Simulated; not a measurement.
# CdN2Br2, a composed functional: a self-consistent calculation at fixed positions

Program: an electronic-structure code (development build), plane waves with its own PAW datasets. The cell is a known structure type with other elements put in, then strained and with its atoms displaced. It was generated, and needn't be a real material.

## Input

Lengths are in Å, energies in eV and positions fractional. Keys for the starting density, mixing and convergence are left out.

```yaml
crystal:
  lattice:
    - [-4.111924, 0.023921, -0.014667]
    - [0.040187, -4.294638, 4.270431]
    - [-0.009891, 4.31369, 4.289741]
  atoms:
    - { symbol: Cd, position: [0.021266, 0.024831, 0.012089] }
    - { symbol: "N", position: [0.957731, 0.725148, 0.274502] }
    - { symbol: "N", position: [0.014622, 0.283254, 0.762447] }
    - { symbol: Br, position: [0.526682, 0.212036, 0.203125] }
    - { symbol: Br, position: [0.473589, 0.758204, 0.782712] }
kpoints:
  mp_grid: { grid: [5, 3, 3], shift: [0.0, 0.0, 0.0] }
magnetization:
  spin_polarized: false
scf:
  occupations: { method: tetrahedron }
  lower_state_search: "off"
hamiltonian:
  pseudopotentials: { kind: paw }
  xc: { exchange: r2scan, correlation: pbe }
basis:
  ecutwfc: 500
```

## Result

- Free energy: -14609.2496 eV per cell, -2921.8499 eV per atom (its zero depends on the PAW datasets)
- Valence electrons: 44
- k-points at the start of the run: 23
- Spin: not polarised

Electrons near each atom are the smooth valence density's integral over a sphere (radii in Å: Cd 1.40, N 1.02, Br 1.40). The spheres may overlap, only waves up to 11 Å⁻¹ are summed, and the values aren't ionic charges.

| Atom | Electrons |
|---|---|
| Cd 1 | 18.67 |
| N 2 | 4.08 |
| N 3 | 4.15 |
| Br 4 | 6.04 |
| Br 5 | 5.90 |

Long-wave Fourier components of the smooth valence density, as its integral over the cell times exp(-iG·r), in electrons:

| h k l | d, Å | Re | Im |
|---|---|---|---|
| 0 0 1 | 6.083 | 20.1 | -1.14 |
| 0 1 0 | 6.056 | 17.4 | -2.53 |
| 0 1 -1 | 4.304 | 17.2 | -1.53 |
| 0 1 1 | 4.280 | 15.2 | -5.97 |
| 1 0 0 | 4.112 | 14.7 | -1.42 |
| 1 -1 0 | 3.423 | 12.2 | 0.51 |
| 1 0 1 | 3.412 | 14.5 | -2.99 |
| 1 0 -1 | 3.402 | 10.1 | -1.09 |
| 1 1 0 | 3.381 | 11.4 | -4.28 |
| 0 0 2 | 3.042 | 2.25 | -1.07 |
| 0 2 0 | 3.028 | 1.66 | -4.86 |
| 1 -1 1 | 2.990 | 1.47 | -0.43 |
| 1 -1 -1 | 2.976 | 24.1 | 2.10 |
| 1 1 -1 | 2.956 | 2.07 | -4.05 |

This state isn't known to be the ground state.
